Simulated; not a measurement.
# Se4FeTa2, PBE: a self-consistent calculation at fixed positions

Program: an electronic-structure code (development build), plane waves with its own PAW datasets. The cell is a known structure type with other elements put in, then strained and with its atoms displaced. It was generated, and needn't be a real material.

## Input

Lengths are in Å, energies in eV and positions fractional. Keys for the starting density, mixing and convergence are left out.

```yaml
crystal:
  lattice:
    - [-0.006838, 3.445302, 0.010664]
    - [3.944255, -1.713625, 5.484517]
    - [3.009433, -0.022806, -5.485663]
  atoms:
    - { symbol: Se, position: [0.633814, 0.267079, 0.974034] }
    - { symbol: Se, position: [0.386313, 0.726753, 0.03246] }
    - { symbol: Fe, position: [0.004625, 0.017672, 0.003911] }
    - { symbol: Se, position: [0.922742, 0.79218, 0.558711] }
    - { symbol: Se, position: [0.134008, 0.18453, 0.447645] }
    - { symbol: Ta, position: [0.246759, 0.530009, 0.336596] }
    - { symbol: Ta, position: [0.735155, 0.480153, 0.666513] }
kpoints:
  mp_grid: { grid: [5, 3, 3], shift: [0.5, 0.0, 0.5] }
magnetization:
  spin_polarized: false
scf:
  occupations: { method: fermi_dirac }
  lower_state_search: "off"
hamiltonian:
  pseudopotentials: { kind: paw }
  xc: pbe
basis:
  ecutwfc: 420
```

## Result

- Free energy: -46224.2367 eV per cell, -6603.4624 eV per atom (its zero depends on the PAW datasets)
- Energy extrapolated to zero smearing: -46224.1518 eV per cell
- Valence electrons: 106
- k-points at the start of the run: 23
- Spin: not polarised

Electrons near each atom are the smooth valence density's integral over a sphere (radii in Å: Se 1.40, Fe 1.40, Ta 1.40). The spheres may overlap, only waves up to 11 Å⁻¹ are summed, and the values aren't ionic charges.

| Atom | Electrons |
|---|---|
| Se 1 | 15.13 |
| Se 2 | 15.09 |
| Fe 3 | 15.61 |
| Se 4 | 15.50 |
| Se 5 | 15.26 |
| Ta 6 | 11.44 |
| Ta 7 | 11.38 |

Long-wave Fourier components of the smooth valence density, as its integral over the cell times exp(-iG·r), in electrons:

| h k l | d, Å | Re | Im |
|---|---|---|---|
| 0 1 0 | 6.096 | -0.92 | -0.32 |
| 0 0 1 | 5.644 | 4.87 | -0.29 |
| 0 1 -1 | 5.487 | 13.7 | -1.71 |
| 0 1 1 | 3.462 | 8.43 | -2.87 |
| 0 2 -1 | 3.355 | 9.26 | 0.17 |
| 1 -1 0 | 3.316 | 15.1 | -2.84 |
| 1 0 0 | 3.315 | 12.9 | -2.54 |
| 0 1 -2 | 3.127 | 1.54 | -2.33 |
| 0 2 0 | 3.048 | -14.3 | -6.78 |
| 1 0 -1 | 3.027 | -0.90 | 3.09 |
| 1 -1 1 | 3.008 | 0.88 | 6.19 |
| 0 0 2 | 2.822 | 40.8 | -1.87 |
| 0 2 -2 | 2.744 | -34.3 | -6.65 |
| 1 -1 -1 | 2.730 | -32.8 | 5.73 |

This state isn't known to be the ground state.
